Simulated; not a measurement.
# Fe4C4O12, PBE +U: a self-consistent calculation at fixed positions

Program: an electronic-structure code (development build), plane waves with its own PAW datasets. The cell matches entry 1548824 of the Crystallography Open Database, at 1.000 times its volume per atom.

## Input

Lengths are in Å, energies in eV and positions fractional. Keys for the starting density, mixing and convergence are left out.

```yaml
crystal:
  lattice:
    - [4.69431057, 2.71025931, 10.2873406]
    - [-2.34715529, 1.35512965, 5.1436703]
    - [0.0, -2.71025931, 5.1436703]
  atoms:
    - { symbol: Fe, position: [0.0, 0.0, 0.0], spin: 4.0 }
    - { symbol: Fe, position: [0.5, 0.0, 0.0], spin: 4.0 }
    - { symbol: Fe, position: [0.25, 0.5, 0.5], spin: -4.0 }
    - { symbol: Fe, position: [0.75, 0.5, 0.5], spin: -4.0 }
    - { symbol: C, position: [0.125, 0.25, 0.25], spin: 0.0 }
    - { symbol: C, position: [0.625, 0.25, 0.25], spin: 0.0 }
    - { symbol: C, position: [0.375, 0.75, 0.75], spin: 0.0 }
    - { symbol: C, position: [0.875, 0.75, 0.75], spin: 0.0 }
    - { symbol: O, position: [0.2622, 0.9756, 0.25], spin: 0.0 }
    - { symbol: O, position: [0.7622, 0.9756, 0.25], spin: 0.0 }
    - { symbol: O, position: [0.125, 0.5244, 0.9756], spin: 0.0 }
    - { symbol: O, position: [0.625, 0.5244, 0.9756], spin: 0.0 }
    - { symbol: O, position: [0.4878, 0.25, 0.5244], spin: 0.0 }
    - { symbol: O, position: [0.9878, 0.25, 0.5244], spin: 0.0 }
    - { symbol: O, position: [0.2378, 0.0244, 0.75], spin: 0.0 }
    - { symbol: O, position: [0.7378, 0.0244, 0.75], spin: 0.0 }
    - { symbol: O, position: [0.375, 0.4756, 0.0244], spin: 0.0 }
    - { symbol: O, position: [0.875, 0.4756, 0.0244], spin: 0.0 }
    - { symbol: O, position: [0.0122, 0.75, 0.4756], spin: 0.0 }
    - { symbol: O, position: [0.5122, 0.75, 0.4756], spin: 0.0 }
kpoints:
  mp_grid: { grid: [3, 5, 5], shift: [0.0, 0.0, 0.0] }
magnetization:
  spin_polarized: true
scf:
  occupations: { method: fermi_dirac, width: 0.0296 }
hamiltonian:
  pseudopotentials: { kind: paw }
  xc: pbe
  hubbard: { projectors: atomic, sites: [{ species: Fe, l: d, u_eff: 1.01 }] }
basis:
  ecutwfc: 420
```

## Result

- Free energy: -25727.6987 eV per cell, -1286.3849 eV per atom (its zero depends on the PAW datasets)
- Energy extrapolated to zero smearing: -25727.6987 eV per cell
- Valence electrons: 152
- k-points at the start of the run: 38
- Spin: collinear
- Total spin moment of the cell: about 0.0 μB

Electrons near each atom are the smooth valence density's integral over a sphere (radii in Å: Fe 1.40, C 1.06, O 0.95). The spheres may overlap, only waves up to 11 Å⁻¹ are summed, and the values aren't ionic charges. The spin moments are the program's own, from other spheres that don't overlap.

| Atom | Electrons | Spin moment, μB |
|---|---|---|
| Fe 1 | 15.29 | 3.40 |
| Fe 2 | 15.29 | 3.40 |
| Fe 3 | 15.29 | -3.40 |
| Fe 4 | 15.29 | -3.40 |
| C 5 | 5.94 | 0.00 |
| C 6 | 5.94 | 0.00 |
| C 7 | 5.94 | 0.00 |
| C 8 | 5.94 | 0.00 |
| O 9 | 5.98 | 0.00 |
| O 10 | 5.98 | 0.00 |
| O 11 | 5.98 | 0.00 |
| O 12 | 5.98 | 0.00 |
| O 13 | 5.98 | 0.00 |
| O 14 | 5.98 | 0.00 |
| O 15 | 5.98 | 0.00 |
| O 16 | 5.98 | 0.00 |
| O 17 | 5.98 | 0.00 |
| O 18 | 5.98 | 0.00 |
| O 19 | 5.98 | 0.00 |
| O 20 | 5.98 | 0.00 |

Long-wave Fourier components of the smooth valence density, as its integral over the cell times exp(-iG·r), in electrons:

| h k l | d, Å | Re | Im |
|---|---|---|---|
| 0 1 0 | 3.931 | 0.05 | 0.00 |
| 0 0 1 | 3.931 | -0.05 | 0.00 |
| 0 1 1 | 3.597 | 26.1 | 0.00 |
| 2 0 1 | 3.597 | 26.2 | 0.00 |
| 2 1 0 | 3.597 | 26.2 | 0.00 |
| 2 2 1 | 2.798 | 62.7 | 0.00 |
| 4 1 1 | 2.798 | 62.7 | 0.00 |
| 2 1 2 | 2.798 | 62.7 | 0.00 |
| 4 2 2 | 2.572 | -13.1 | 0.00 |
| 4 1 2 | 2.458 | -0.34 | 0.00 |
| 4 2 1 | 2.458 | 0.34 | 0.00 |
| 2 -1 0 | 2.347 | 25.8 | 0.00 |
| 2 0 -1 | 2.347 | 25.8 | 0.00 |
| 0 1 -1 | 2.347 | 25.9 | 0.00 |

This state isn't known to be the ground state.
